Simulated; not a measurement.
# I3CsRh, PBEsol: a self-consistent calculation at fixed positions

Program: an electronic-structure code (development build), plane waves with its own PAW datasets. The cell is a known structure type with other elements put in, at an estimated volume. It was generated, and needn't be a real material.

## Input

Lengths are in Å, energies in eV and positions fractional. Keys for the starting density, mixing and convergence are left out.

```yaml
crystal:
  lattice:
    - [4.12656237, 2.38246726, 3.49213963]
    - [-4.12656237, 2.38246726, 3.49213963]
    - [0.0, -4.76494447, 3.49213963]
  atoms:
    - { symbol: I, position: [0.50693, 0.99874, 0.50693] }
    - { symbol: I, position: [0.50693, 0.50693, 0.99874] }
    - { symbol: I, position: [0.99874, 0.50693, 0.50693] }
    - { symbol: Cs, position: [0.01, 0.01, 0.01] }
    - { symbol: Rh, position: [0.53943, 0.53943, 0.53943] }
kpoints:
  mp_grid: { grid: [3, 3, 3], shift: [0.5, 0.5, 0.5] }
magnetization:
  spin_polarized: false
scf:
  occupations: { method: fermi_dirac, width: 0.0549 }
  lower_state_search: "off"
hamiltonian:
  pseudopotentials: { kind: paw }
  xc: pbesol
basis:
  ecutwfc: 420
```

## Result

- Free energy: -34223.5367 eV per cell, -6844.7073 eV per atom (its zero depends on the PAW datasets)
- Energy extrapolated to zero smearing: -34223.4986 eV per cell
- Valence electrons: 77
- k-points at the start of the run: 6
- Spin: not polarised

Electrons near each atom are the smooth valence density's integral over a sphere (radii in Å: I 1.40, Cs 1.40, Rh 1.40). The spheres may overlap, only waves up to 11 Å⁻¹ are summed, and the values aren't ionic charges.

| Atom | Electrons |
|---|---|
| I 1 | 15.04 |
| I 2 | 15.04 |
| I 3 | 15.04 |
| Cs 4 | 6.66 |
| Rh 5 | 15.90 |

Long-wave Fourier components of the smooth valence density, as its integral over the cell times exp(-iG·r), in electrons:

| h k l | d, Å | Re | Im |
|---|---|---|---|
| 0 1 0 | 5.904 | -22.5 | 4.63 |
| 1 0 0 | 5.904 | -22.5 | 4.63 |
| 0 0 1 | 5.904 | -22.5 | 4.63 |
| 0 1 1 | 4.225 | 3.64 | -7.15 |
| 1 1 0 | 4.225 | 3.64 | -7.15 |
| 1 0 1 | 4.225 | 3.64 | -7.15 |
| 0 1 -1 | 4.127 | 5.22 | 0.00 |
| 1 0 -1 | 4.127 | 5.22 | 0.00 |
| 1 -1 0 | 4.127 | 5.22 | 0.00 |
| 1 1 1 | 3.492 | 29.1 | 4.73 |
| 1 -1 1 | 3.382 | 25.6 | 1.79 |
| 1 -1 -1 | 3.382 | 25.6 | -1.79 |
| 1 1 -1 | 3.382 | 25.6 | 1.79 |
| 0 2 0 | 2.952 | 41.8 | -6.95 |

This state isn't known to be the ground state.
